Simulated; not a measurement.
# Ho2Bi2, LDA: a self-consistent calculation at fixed positions

Program: an electronic-structure code (development build), plane waves with its own PAW datasets. The cell is disordered. It was generated, and needn't be a real material.

## Input

Lengths are in Å, energies in eV and positions fractional. Keys for the starting density, mixing and convergence are left out.

```yaml
crystal:
  lattice:
    - [5.053545, -0.180037, 0.447686]
    - [-0.34981, 5.128996, -0.627638]
    - [1.314756, -0.413503, 4.864857]
  atoms:
    - { symbol: Ho, position: [0.744243, 0.196828, 0.387827] }
    - { symbol: Ho, position: [0.138617, 0.43476, 0.81872] }
    - { symbol: Bi, position: [0.470797, 0.63449, 0.244963] }
    - { symbol: Bi, position: [0.82527, 0.875433, 0.776915] }
kpoints:
  mp_grid: { grid: [4, 4, 4], shift: [0.5, 0.5, 0.5] }
magnetization:
  spin_polarized: false
scf:
  occupations: { method: fermi_dirac }
  lower_state_search: "off"
hamiltonian:
  pseudopotentials: { kind: paw }
  xc: lda
basis:
  ecutwfc: 420
```

## Result

- Free energy: -46368.3153 eV per cell, -11592.0788 eV per atom (its zero depends on the PAW datasets)
- Energy extrapolated to zero smearing: -46367.6536 eV per cell
- Valence electrons: 72
- k-points at the start of the run: 32
- Spin: not polarised

Electrons near each atom are the smooth valence density's integral over a sphere (radii in Å: Ho 1.40, Bi 1.40). The spheres may overlap, only waves up to 11 Å⁻¹ are summed, and the values aren't ionic charges.

| Atom | Electrons |
|---|---|
| Ho 1 | 19.07 |
| Ho 2 | 19.07 |
| Bi 3 | 13.04 |
| Bi 4 | 13.07 |

Long-wave Fourier components of the smooth valence density, as its integral over the cell times exp(-iG·r), in electrons:

| h k l | d, Å | Re | Im |
|---|---|---|---|
| 0 1 0 | 5.053 | -9.77 | -6.47 |
| 1 0 0 | 4.758 | 4.43 | 12.1 |
| 0 0 1 | 4.658 | -3.56 | 4.26 |
| 1 0 1 | 4.072 | 15.9 | 8.76 |
| 0 1 -1 | 3.801 | -5.49 | 12.8 |
| 1 -1 0 | 3.539 | -5.10 | 29.6 |
| 1 -1 1 | 3.537 | 5.62 | 12.7 |
| 1 1 0 | 3.394 | 4.93 | 14.9 |
| 0 1 1 | 3.142 | -11.1 | 5.53 |
| 1 1 1 | 2.899 | -28.6 | -27.2 |
| 1 0 -1 | 2.884 | -5.39 | -32.3 |
| 1 1 -1 | 2.609 | -1.02 | 24.5 |
| 0 2 0 | 2.527 | -1.83 | 1.38 |
| 2 0 1 | 2.478 | 14.9 | -6.71 |

This state isn't known to be the ground state.
